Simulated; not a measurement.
# Th4Se4, r2SCAN: a self-consistent calculation at fixed positions

Program: an electronic-structure code (development build), plane waves with its own PAW datasets. The cell is a known structure type with other elements put in, then strained and with its atoms displaced. It was generated, and needn't be a real material.

## Input

Lengths are in Å, energies in eV and positions fractional. Keys for the starting density, mixing and convergence are left out.

```yaml
crystal:
  lattice:
    - [-4.083318, 4.08342, 3.549658]
    - [4.083015, -4.083479, 3.549377]
    - [4.083427, 4.083588, -3.549726]
  atoms:
    - { symbol: Th, position: [0.24329, 0.252901, 0.003303] }
    - { symbol: Th, position: [0.783164, 0.761534, 0.010254] }
    - { symbol: Th, position: [0.752812, 0.237508, 0.528306] }
    - { symbol: Th, position: [0.239977, 0.768011, 0.539571] }
    - { symbol: Se, position: [0.679891, 0.185168, 0.858386] }
    - { symbol: Se, position: [0.176965, 0.331088, 0.496196] }
    - { symbol: Se, position: [0.290441, 0.808983, 0.149491] }
    - { symbol: Se, position: [0.83936, 0.684874, 0.511606] }
kpoints:
  mp_grid: { grid: [4, 4, 3], shift: [0.0, 0.0, 0.0] }
magnetization:
  spin_polarized: false
scf:
  occupations: { method: fermi_dirac }
  lower_state_search: "off"
hamiltonian:
  pseudopotentials: { kind: paw }
  xc: r2scan
basis:
  ecutwfc: 500
```

## Result

- Free energy: -74896.2121 eV per cell, -9362.0265 eV per atom (its zero depends on the PAW datasets)
- Energy extrapolated to zero smearing: -74896.0778 eV per cell
- Valence electrons: 112
- k-points at the start of the run: 26
- Spin: not polarised

Electrons near each atom are the smooth valence density's integral over a sphere (radii in Å: Th 1.40, Se 1.40). The spheres may overlap, only waves up to 11 Å⁻¹ are summed, and the values aren't ionic charges.

| Atom | Electrons |
|---|---|
| Th 1 | 8.47 |
| Th 2 | 8.47 |
| Th 3 | 8.77 |
| Th 4 | 8.87 |
| Se 5 | 15.42 |
| Se 6 | 15.22 |
| Se 7 | 15.15 |
| Se 8 | 15.36 |

Long-wave Fourier components of the smooth valence density, as the integral over the cell of the density times exp(-iG·r), in electrons:

| h k l | d, Å | Re | Im |
|---|---|---|---|
| 0 0 1 | 5.775 | -10.8 | 3.22 |
| 1 -1 0 | 5.775 | -12.4 | -3.51 |
| 1 0 -1 | 5.358 | 2.98 | 1.76 |
| 0 1 -1 | 5.358 | -1.32 | -1.18 |
| 1 0 0 | 5.358 | 6.93 | -1.76 |
| 0 1 0 | 5.357 | 0.23 | 0.77 |
| 1 -1 1 | 4.083 | -5.36 | -3.64 |
| 1 -1 -1 | 4.083 | -5.92 | 1.31 |
| 1 1 -1 | 3.550 | 27.7 | -0.06 |
| 0 1 -2 | 3.248 | -34.9 | -1.38 |
| 1 0 -2 | 3.248 | 33.5 | 3.60 |
| 2 -1 0 | 3.248 | 30.2 | -0.39 |
| 1 0 1 | 3.248 | -32.8 | -0.67 |
| 2 -1 -1 | 3.248 | -32.1 | -1.58 |

This state isn't known to be the ground state.
